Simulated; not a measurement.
# ZnPt2, PBE: a self-consistent calculation at fixed positions

Program: an electronic-structure code (development build), plane waves with its own PAW datasets. The cell is a known structure type with other elements put in, then strained and with its atoms displaced. It was generated, and needn't be a real material.

## Input

Lengths are in Å, energies in eV and positions fractional. Keys for the starting density, mixing and convergence are left out.

```yaml
crystal:
  lattice:
    - [3.264474, -0.000536, 0.002706]
    - [-1.632701, 2.840835, 0.005428]
    - [0.004164, 0.012048, 5.04185]
  atoms:
    - { symbol: Zn, position: [0.007262, 0.006327, 0.009454] }
    - { symbol: Pt, position: [0.316614, 0.64728, 0.251236] }
    - { symbol: Pt, position: [0.65783, 0.328222, 0.73838] }
kpoints:
  mp_grid: { grid: [6, 6, 4], shift: [0.5, 0.5, 0.5] }
magnetization:
  spin_polarized: false
scf:
  occupations: { method: fermi_dirac }
  lower_state_search: "off"
hamiltonian:
  pseudopotentials: { kind: paw }
  xc: pbe
basis:
  ecutwfc: 420
```

## Result

- Free energy: -28362.9244 eV per cell, -9454.3081 eV per atom (its zero depends on the PAW datasets)
- Energy extrapolated to zero smearing: -28362.8997 eV per cell
- Valence electrons: 48
- k-points at the start of the run: 72
- Spin: not polarised

Electrons near each atom are the smooth valence density's integral over a sphere (radii in Å: Zn 1.40, Pt 1.40). The spheres may overlap, only waves up to 11 Å⁻¹ are summed, and the values aren't ionic charges.

| Atom | Electrons |
|---|---|
| Zn 1 | 12.97 |
| Pt 2 | 17.14 |
| Pt 3 | 16.99 |

Long-wave Fourier components of the smooth valence density, as its integral over the cell times exp(-iG·r), in electrons:

| h k l | d, Å | Re | Im |
|---|---|---|---|
| 0 0 1 | 5.042 | 9.18 | -0.65 |
| 0 1 0 | 2.841 | -2.87 | -1.17 |
| 1 -1 0 | 2.831 | -1.73 | -0.07 |
| 1 0 0 | 2.830 | -1.62 | -1.17 |
| 0 0 2 | 2.521 | -10.4 | -2.08 |
| 0 1 1 | 2.480 | 22.5 | 0.92 |
| 1 0 1 | 2.472 | -7.62 | -2.50 |
| 0 1 -1 | 2.470 | -6.99 | -0.50 |
| 1 -1 -1 | 2.469 | -7.63 | 0.84 |
| 1 -1 1 | 2.467 | 23.1 | 0.08 |
| 1 0 -1 | 2.464 | 23.1 | 0.84 |
| 0 1 2 | 1.890 | 11.4 | -0.18 |
| 1 0 2 | 1.886 | 12.1 | -0.09 |
| 1 -1 -2 | 1.883 | 12.3 | 0.29 |

This state isn't known to be the ground state.
